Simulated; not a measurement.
# N8W2Na4, r2SCAN: a self-consistent calculation at fixed positions

Program: an electronic-structure code (development build), plane waves with its own PAW datasets. The cell is a known structure type with other elements put in, at an estimated volume. It was generated, and needn't be a real material.

## Input

Lengths are in Å, energies in eV and positions fractional. Keys for the starting density, mixing and convergence are left out.

```yaml
crystal:
  lattice:
    - [0.0, 4.58746, 4.58746]
    - [4.58746, 0.0, 4.58746]
    - [4.58746, 4.58746, 0.0]
  atoms:
    - { symbol: "N", position: [0.26225, 0.26225, 0.26225] }
    - { symbol: "N", position: [0.28674, 0.73775, 0.73775] }
    - { symbol: "N", position: [0.26225, 0.26225, 0.71326] }
    - { symbol: "N", position: [0.73775, 0.28674, 0.73775] }
    - { symbol: "N", position: [0.71326, 0.26225, 0.26225] }
    - { symbol: "N", position: [0.73775, 0.73775, 0.73775] }
    - { symbol: "N", position: [0.26225, 0.71326, 0.26225] }
    - { symbol: "N", position: [0.73775, 0.73775, 0.28674] }
    - { symbol: W, position: [0.375, 0.375, 0.375] }
    - { symbol: W, position: [0.625, 0.625, 0.625] }
    - { symbol: Na, position: [0.0, 0.0, 0.0] }
    - { symbol: Na, position: [0.5, 0.0, 0.0] }
    - { symbol: Na, position: [0.0, 0.0, 0.5] }
    - { symbol: Na, position: [0.0, 0.5, 0.0] }
kpoints:
  mp_grid: { grid: [4, 4, 4], shift: [0.0, 0.0, 0.0] }
magnetization:
  spin_polarized: false
scf:
  occupations: { method: cold, width: 0.0943 }
  lower_state_search: "off"
hamiltonian:
  pseudopotentials: { kind: paw }
  xc: r2scan
basis:
  ecutwfc: 500
```

## Result

- Free energy: -29817.8975 eV per cell, -2129.8498 eV per atom (its zero depends on the PAW datasets)
- Energy extrapolated to zero smearing: -29817.9004 eV per cell
- Valence electrons: 104
- k-points at the start of the run: 8
- Spin: not polarised

Electrons near each atom are the smooth valence density's integral over a sphere (radii in Å: N 1.02, W 1.40, Na 1.40). The spheres may overlap, only waves up to 11 Å⁻¹ are summed, and the values aren't ionic charges.

| Atom | Electrons |
|---|---|
| N 1 | 4.82 |
| N 2 | 4.82 |
| N 3 | 4.82 |
| N 4 | 4.82 |
| N 5 | 4.82 |
| N 6 | 4.82 |
| N 7 | 4.82 |
| N 8 | 4.82 |
| W 9 | 14.23 |
| W 10 | 14.23 |
| Na 11 | 8.47 |
| Na 12 | 8.47 |
| Na 13 | 8.47 |
| Na 14 | 8.47 |

Long-wave Fourier components of the smooth valence density, as its integral over the cell times exp(-iG·r), in electrons:

| h k l | d, Å | Re | Im |
|---|---|---|---|
| 0 0 1 | 5.297 | -3.67 | 0.00 |
| 0 1 0 | 5.297 | -3.67 | 0.00 |
| 1 0 0 | 5.297 | -3.67 | 0.00 |
| 1 1 1 | 5.297 | 3.67 | 0.00 |
| 0 1 -1 | 3.244 | 16.4 | 0.00 |
| 1 0 -1 | 3.244 | 16.4 | 0.00 |
| 1 1 2 | 3.244 | -16.4 | 0.00 |
| 1 2 1 | 3.244 | -16.4 | 0.00 |
| 1 -1 0 | 3.244 | 16.4 | 0.00 |
| 2 1 1 | 3.244 | -16.4 | 0.00 |
| 0 1 2 | 2.766 | 23.3 | 0.00 |
| 0 2 1 | 2.766 | 23.3 | 0.00 |
| 1 0 2 | 2.766 | 23.3 | 0.00 |
| 1 2 2 | 2.766 | 23.3 | 0.00 |

This state isn't known to be the ground state.
